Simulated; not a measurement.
# S4SnPbCu2, PBE: a self-consistent calculation at fixed positions

Program: an electronic-structure code (development build), plane waves with its own PAW datasets. The cell is a known structure type with other elements put in, at an estimated volume. It was generated, and needn't be a real material.

## Input

Lengths are in Å, energies in eV and positions fractional. Keys for the starting density, mixing and convergence are left out.

```yaml
crystal:
  lattice:
    - [0.0, 5.62565715, 0.0]
    - [5.62565715, 0.0, 0.0]
    - [2.81282808, 2.81282808, -5.4986061]
  atoms:
    - { symbol: S, position: [0.39975, 0.39975, 0.7247] }
    - { symbol: S, position: [0.60025, 0.12445, 0.2753] }
    - { symbol: S, position: [0.87555, 0.87555, 0.7247] }
    - { symbol: S, position: [0.12445, 0.60025, 0.2753] }
    - { symbol: Sn, position: [0.5, 0.5, 0.0] }
    - { symbol: Pb, position: [0.0, 0.0, 0.0] }
    - { symbol: Cu, position: [0.75, 0.25, 0.5] }
    - { symbol: Cu, position: [0.25, 0.75, 0.5] }
kpoints:
  mp_grid: { grid: [4, 4, 4], shift: [0.0, 0.0, 0.5] }
magnetization:
  spin_polarized: false
scf:
  occupations: { method: fermi_dirac, width: 0.0573 }
hamiltonian:
  pseudopotentials: { kind: paw }
  xc: pbe
basis:
  ecutwfc: 420
```

## Result

- Free energy: -34790.7587 eV per cell, -4348.8448 eV per atom (its zero depends on the PAW datasets)
- Energy extrapolated to zero smearing: -34790.7561 eV per cell
- Valence electrons: 90
- k-points at the start of the run: 11
- Spin: not polarised

Electrons near each atom are the smooth valence density's integral over a sphere (radii in Å: S 1.32, Sn 1.40, Pb 1.40, Cu 1.40). The spheres may overlap, only waves up to 11 Å⁻¹ are summed, and the values aren't ionic charges.

| Atom | Electrons |
|---|---|
| S 1 | 5.46 |
| S 2 | 5.46 |
| S 3 | 5.46 |
| S 4 | 5.46 |
| Sn 5 | 12.36 |
| Pb 6 | 12.13 |
| Cu 7 | 18.62 |
| Cu 8 | 18.62 |

Long-wave Fourier components of the smooth valence density, as its integral over the cell times exp(-iG·r), in electrons:

| h k l | d, Å | Re | Im |
|---|---|---|---|
| 0 0 1 | 5.499 | -15.1 | 0.00 |
| 0 1 0 | 5.008 | -1.15 | 0.00 |
| 0 1 1 | 5.008 | -1.15 | 0.00 |
| 1 0 0 | 5.008 | -1.15 | 0.00 |
| 1 0 1 | 5.008 | -1.15 | 0.00 |
| 1 1 1 | 3.978 | -12.9 | 0.00 |
| 1 -1 0 | 3.978 | -12.9 | 0.00 |
| 1 1 0 | 3.223 | 46.6 | 11.7 |
| 1 1 2 | 3.223 | 46.6 | -11.7 |
| 1 -1 1 | 3.223 | 46.6 | 11.7 |
| 1 -1 -1 | 3.223 | 46.6 | -11.7 |
| 0 1 -1 | 3.071 | 0.22 | 0.00 |
| 1 0 -1 | 3.071 | 0.22 | 0.00 |
| 0 1 2 | 3.071 | 0.22 | 0.00 |

This state isn't known to be the ground state.
